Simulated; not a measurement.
# Cl4Be2, PBE: a self-consistent calculation at fixed positions

Program: an electronic-structure code (development build), plane waves with its own PAW datasets. The cell is strained, with displaced atoms. It was generated, and needn't be a real material.

## Input

Lengths are in Å, energies in eV and positions fractional. Keys for the starting density, mixing and convergence are left out.

```yaml
crystal:
  lattice:
    - [0.016126, -0.026855, 5.185872]
    - [5.20877, -0.018762, 0.016305]
    - [2.578914, 4.866001, -2.609977]
  atoms:
    - { symbol: Cl, position: [0.103248, 0.09589, 0.226934] }
    - { symbol: Cl, position: [0.882551, 0.893136, 0.79433] }
    - { symbol: Cl, position: [0.397327, 0.312004, 0.787098] }
    - { symbol: Cl, position: [0.618551, 0.673214, 0.22525] }
    - { symbol: Be, position: [0.235329, 0.023207, 0.992615] }
    - { symbol: Be, position: [0.745166, 0.007351, 0.007564] }
kpoints:
  mp_grid: { grid: [4, 4, 4], shift: [0.5, 0.5, 0.0] }
magnetization:
  spin_polarized: false
scf:
  occupations: { method: cold, width: 0.1509 }
  lower_state_search: "off"
hamiltonian:
  pseudopotentials: { kind: paw }
  xc: pbe
basis:
  ecutwfc: 420
```

## Result

- Free energy: -4511.8329 eV per cell, -751.9722 eV per atom (its zero depends on the PAW datasets)
- Energy extrapolated to zero smearing: -4511.8329 eV per cell
- Valence electrons: 32
- k-points at the start of the run: 32
- Spin: not polarised

Electrons near each atom are the smooth valence density's integral over a sphere (radii in Å: Cl 1.28, Be 1.31). The spheres may overlap, only waves up to 11 Å⁻¹ are summed, and the values aren't ionic charges.

| Atom | Electrons |
|---|---|
| Cl 1 | 6.35 |
| Cl 2 | 6.33 |
| Cl 3 | 6.37 |
| Cl 4 | 6.29 |
| Be 5 | 2.63 |
| Be 6 | 3.00 |

Long-wave Fourier components of the smooth valence density, as its integral over the cell times exp(-iG·r), in electrons:

| h k l | d, Å | Re | Im |
|---|---|---|---|
| 0 0 1 | 4.862 | 6.66 | -0.28 |
| 0 1 0 | 4.605 | 6.12 | -0.06 |
| 1 0 -1 | 4.595 | 0.02 | 1.00 |
| 0 1 1 | 4.578 | 6.25 | 0.05 |
| 1 0 0 | 4.556 | 0.07 | 0.81 |
| 1 1 0 | 3.686 | -0.19 | 0.20 |
| 1 -1 -1 | 3.664 | 0.24 | 0.35 |
| 1 1 -1 | 2.955 | 12.9 | 1.24 |
| 1 -1 -2 | 2.929 | -12.7 | -0.70 |
| 1 -1 0 | 2.923 | 12.9 | -0.48 |
| 1 1 1 | 2.920 | -12.8 | 0.25 |
| 1 0 -2 | 2.761 | 0.16 | -0.31 |
| 0 1 -1 | 2.761 | -0.65 | -0.17 |
| 0 1 2 | 2.743 | -0.75 | 0.37 |

This state isn't known to be the ground state.
